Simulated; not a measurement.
# SnLuPd, LDA with spin-orbit coupling: a self-consistent calculation at fixed positions

Program: an electronic-structure code (development build), plane waves with its own PAW datasets. The cell is a known structure type with other elements put in, then strained and with its atoms displaced. It was generated, and needn't be a real material.

## Input

Lengths are in Å, energies in eV and positions fractional. Keys for the starting density, mixing and convergence are left out.

```yaml
crystal:
  lattice:
    - [-0.036803, 3.061214, 3.132128]
    - [3.118042, 0.018653, 3.076673]
    - [3.116971, 3.004687, 0.019724]
  atoms:
    - { symbol: Sn, position: [0.002581, 0.983999, 0.035875] }
    - { symbol: Lu, position: [0.472659, 0.498848, 0.480346] }
    - { symbol: Pd, position: [0.277981, 0.25724, 0.205525], spin: 1, spin_axis: [0.71995, 0.69401, 0.00456] }
kpoints:
  mp_grid: { grid: [5, 5, 5], shift: [0.5, 0.0, 0.0] }
magnetization:
  noncollinear: true
  spin_orbit: true
scf:
  occupations: { method: fermi_dirac }
hamiltonian:
  pseudopotentials: { kind: paw_fr }
  xc: lda
basis:
  ecutwfc: 420
```

## Result

- Free energy: -27239.4125 eV per cell, -9079.8042 eV per atom (its zero depends on the PAW datasets)
- Energy extrapolated to zero smearing: -27239.3790 eV per cell
- Valence electrons: 57
- k-points at the start of the run: 125
- Spin: spinor wavefunctions, with every site's spin moment under 0.01 μB

Electrons near each atom are the smooth valence density's integral over a sphere (radii in Å: Sn 1.40, Lu 1.40, Pd 1.40). The spheres may overlap, only waves up to 11 Å⁻¹ are summed, and the values aren't ionic charges.

| Atom | Electrons |
|---|---|
| Sn 1 | 12.66 |
| Lu 2 | 23.25 |
| Pd 3 | 17.82 |

Long-wave Fourier components of the smooth valence density, as its integral over the cell times exp(-iG·r), in electrons:

| h k l | d, Å | Re | Im |
|---|---|---|---|
| 1 0 0 | 3.618 | -11.6 | -16.5 |
| 1 1 1 | 3.562 | -9.46 | 6.17 |
| 0 1 0 | 3.532 | -10.1 | -12.2 |
| 0 0 1 | 3.530 | -5.91 | -17.0 |
| 0 1 1 | 3.136 | 14.2 | -1.56 |
| 1 1 0 | 3.094 | 14.0 | 6.45 |
| 1 0 1 | 3.023 | 12.8 | 1.84 |
| 1 0 -1 | 2.215 | 27.2 | -1.82 |
| 1 2 1 | 2.190 | 27.2 | 4.04 |
| 1 -1 0 | 2.189 | 27.6 | 0.47 |
| 2 1 1 | 2.189 | 26.2 | 4.35 |
| 1 1 2 | 2.163 | 25.4 | 6.23 |
| 0 1 -1 | 2.136 | 26.3 | -2.31 |
| 1 -1 -1 | 1.899 | -4.41 | 6.15 |

This state isn't known to be the ground state.
